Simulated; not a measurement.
# AgIn3, PBE: a self-consistent calculation at fixed positions

Program: an electronic-structure code (development build), plane waves with its own PAW datasets. The cell is a known structure type with other elements put in, then strained and with its atoms displaced. It was generated, and needn't be a real material.

## Input

Lengths are in Å, energies in eV and positions fractional. Keys for the starting density, mixing and convergence are left out.

```yaml
crystal:
  lattice:
    - [4.682082, -0.099456, 0.042246]
    - [-0.099456, 4.623457, 0.062692]
    - [0.042246, 0.062692, 4.569173]
  atoms:
    - { symbol: Ag, position: [0.011056, 0.955575, 0.018039] }
    - { symbol: In, position: [0.937886, 0.507668, 0.579833] }
    - { symbol: In, position: [0.476235, 0.968844, 0.470991] }
    - { symbol: In, position: [0.551934, 0.469516, 0.962102] }
kpoints:
  mp_grid: { grid: [4, 4, 4], shift: [0.0, 0.0, 0.5] }
magnetization:
  spin_polarized: false
scf:
  occupations: { method: fermi_dirac }
  lower_state_search: "off"
hamiltonian:
  pseudopotentials: { kind: paw }
  xc: pbe
basis:
  ecutwfc: 420
```

## Result

- Free energy: -24383.0402 eV per cell, -6095.7601 eV per atom (its zero depends on the PAW datasets)
- Energy extrapolated to zero smearing: -24383.0148 eV per cell
- Valence electrons: 58
- k-points at the start of the run: 32
- Spin: not polarised

Electrons near each atom are the smooth valence density's integral over a sphere (radii in Å: Ag 1.40, In 1.40). The spheres may overlap, only waves up to 11 Å⁻¹ are summed, and the values aren't ionic charges.

| Atom | Electrons |
|---|---|
| Ag 1 | 17.96 |
| In 2 | 11.51 |
| In 3 | 11.38 |
| In 4 | 11.51 |

Long-wave Fourier components of the smooth valence density, as its integral over the cell times exp(-iG·r), in electrons:

| h k l | d, Å | Re | Im |
|---|---|---|---|
| 1 0 0 | 4.678 | 5.66 | 4.46 |
| 0 1 0 | 4.619 | 5.17 | 4.87 |
| 0 0 1 | 4.567 | 6.78 | 3.54 |
| 1 -1 0 | 3.360 | 4.24 | -11.9 |
| 1 0 1 | 3.300 | 4.71 | 1.83 |
| 0 1 1 | 3.294 | 5.23 | -8.42 |
| 1 0 -1 | 3.237 | 9.52 | -1.64 |
| 1 1 0 | 3.218 | 5.83 | -3.70 |
| 0 1 -1 | 3.203 | 3.44 | 8.81 |
| 1 -1 -1 | 2.715 | 27.0 | -3.46 |
| 1 -1 1 | 2.698 | 30.5 | -6.57 |
| 1 1 1 | 2.672 | 30.6 | 4.15 |
| 1 1 -1 | 2.591 | 27.4 | 7.10 |
| 2 0 0 | 2.339 | 24.3 | 0.85 |

This state isn't known to be the ground state.
